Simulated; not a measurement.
# Mg2F4, PBE with spin-orbit coupling: a self-consistent calculation at fixed positions

Program: an electronic-structure code (development build), plane waves with its own PAW datasets. The cell matches entry 9007534 of the Crystallography Open Database, at 0.961 times its volume per atom.

## Input

Lengths are in Å, energies in eV and positions fractional. Keys for the starting density, mixing and convergence are left out.

```yaml
crystal:
  lattice:
    - [4.55962166, 0.0, 0.0]
    - [0.0, 4.55962166, 0.0]
    - [0.0, 0.0, 2.97564819]
  atoms:
    - { symbol: Mg, position: [0.0, 0.0, 0.0] }
    - { symbol: Mg, position: [0.5, 0.5, 0.5] }
    - { symbol: F, position: [0.3028, 0.3028, 0.0] }
    - { symbol: F, position: [0.1972, 0.8028, 0.5] }
    - { symbol: F, position: [0.6972, 0.6972, 0.0] }
    - { symbol: F, position: [0.8028, 0.1972, 0.5] }
kpoints:
  mp_grid: { grid: [4, 4, 6], shift: [0.5, 0.5, 0.0] }
magnetization:
  noncollinear: true
  spin_orbit: true
scf:
  occupations: { method: gaussian, width: 0.0242 }
hamiltonian:
  pseudopotentials: { kind: paw_fr }
  xc: pbe
basis:
  ecutwfc: 420
```

## Result

- Free energy: -7090.9906 eV per cell, -1181.8318 eV per atom (its zero depends on the PAW datasets)
- Energy extrapolated to zero smearing: -7090.9906 eV per cell
- Valence electrons: 48
- k-points at the start of the run: 12
- Spin: spinor wavefunctions, with every site's spin moment under 0.01 μB

Electrons near each atom are the smooth valence density's integral over a sphere (radii in Å: Mg 1.40, F 0.96). The spheres may overlap, only waves up to 11 Å⁻¹ are summed, and the values aren't ionic charges.

| Atom | Electrons |
|---|---|
| Mg 1 | 10.19 |
| Mg 2 | 10.19 |
| F 3 | 6.80 |
| F 4 | 6.80 |
| F 5 | 6.80 |
| F 6 | 6.80 |

Long-wave Fourier components of the smooth valence density, as its integral over the cell times exp(-iG·r), in electrons:

| h k l | d, Å | Re | Im |
|---|---|---|---|
| 1 1 0 | 3.224 | 17.0 | 0.00 |
| 1 -1 0 | 3.224 | 17.0 | 0.00 |
| 0 1 1 | 2.492 | 6.63 | 0.00 |
| 0 1 -1 | 2.492 | 6.63 | 0.00 |
| 1 0 1 | 2.492 | 6.63 | 0.00 |
| 1 0 -1 | 2.492 | 6.63 | 0.00 |
| 0 2 0 | 2.280 | -1.88 | 0.00 |
| 2 0 0 | 2.280 | -1.88 | 0.00 |
| 1 1 1 | 2.187 | -15.8 | 0.00 |
| 1 1 -1 | 2.187 | -15.8 | 0.00 |
| 1 -1 1 | 2.187 | 15.8 | 0.00 |
| 1 -1 -1 | 2.187 | 15.8 | 0.00 |
| 1 2 0 | 2.039 | 9.58 | 0.00 |
| 1 -2 0 | 2.039 | -9.58 | 0.00 |

This state isn't known to be the ground state.
